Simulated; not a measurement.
# B2YIr3, PBEsol: a self-consistent calculation at fixed positions

Program: an electronic-structure code (development build), plane waves with its own PAW datasets. The cell is strained, with displaced atoms. It was generated, and needn't be a real material.

## Input

Lengths are in Å, energies in eV and positions fractional. Keys for the starting density, mixing and convergence are left out.

```yaml
crystal:
  lattice:
    - [2.897784, 4.783363, 0.063096]
    - [2.683229, -4.659351, -0.000433]
    - [-0.014635, -0.020479, -3.078653]
  atoms:
    - { symbol: B, position: [0.342379, 0.674078, 0.998437] }
    - { symbol: B, position: [0.661113, 0.316445, 0.0105] }
    - { symbol: "Y", position: [0.00549, 0.032681, 0.016631] }
    - { symbol: Ir, position: [0.502739, 0.997701, 0.517916], spin: 1, spin_axis: [0.87039, 0.33229, 0.36333] }
    - { symbol: Ir, position: [0.003134, 0.501948, 0.509823], spin: 1, spin_axis: [0.53739, -0.13827, 0.83192] }
    - { symbol: Ir, position: [0.507196, 0.506432, 0.511089], spin: 1, spin_axis: [-0.10258, -0.39741, 0.91189] }
kpoints:
  mp_grid: { grid: [4, 4, 6], shift: [0.5, 0.0, 0.5] }
magnetization:
  noncollinear: true
  spin_orbit: false
scf:
  occupations: { method: fermi_dirac }
hamiltonian:
  pseudopotentials: { kind: paw }
  xc: pbesol
basis:
  ecutwfc: 420
```

## Result

- Free energy: -39501.4533 eV per cell, -6583.5755 eV per atom (its zero depends on the PAW datasets)
- Energy extrapolated to zero smearing: -39501.4228 eV per cell
- Valence electrons: 68
- k-points at the start of the run: 96
- Spin: spinor wavefunctions, with every site's spin moment under 0.01 μB

Electrons near each atom are the smooth valence density's integral over a sphere (radii in Å: B 1.15, Y 1.40, Ir 1.40). The spheres may overlap, only waves up to 11 Å⁻¹ are summed, and the values aren't ionic charges.

| Atom | Electrons |
|---|---|
| B 1 | 3.20 |
| B 2 | 3.16 |
| Y 3 | 8.95 |
| Ir 4 | 16.44 |
| Ir 5 | 16.22 |
| Ir 6 | 16.32 |

Long-wave Fourier components of the smooth valence density, as its integral over the cell times exp(-iG·r), in electrons:

| h k l | d, Å | Re | Im |
|---|---|---|---|
| 1 0 0 | 4.898 | -8.13 | 0.34 |
| 1 -1 0 | 4.718 | -8.07 | 1.91 |
| 0 1 0 | 4.709 | -7.72 | -0.76 |
| 0 0 1 | 3.078 | -22.3 | 1.86 |
| 2 -1 0 | 2.793 | -2.30 | 0.81 |
| 1 1 0 | 2.788 | -2.47 | -1.55 |
| 1 -2 0 | 2.688 | -2.60 | 1.64 |
| 1 0 -1 | 2.630 | 11.8 | 0.97 |
| 1 -1 -1 | 2.593 | 11.6 | 1.80 |
| 0 1 -1 | 2.584 | 11.9 | -0.88 |
| 1 0 1 | 2.583 | 11.5 | -1.94 |
| 0 1 1 | 2.569 | 11.4 | -2.01 |
| 1 -1 1 | 2.563 | 11.3 | -0.81 |
| 2 0 0 | 2.449 | 26.6 | -1.53 |

This state isn't known to be the ground state.
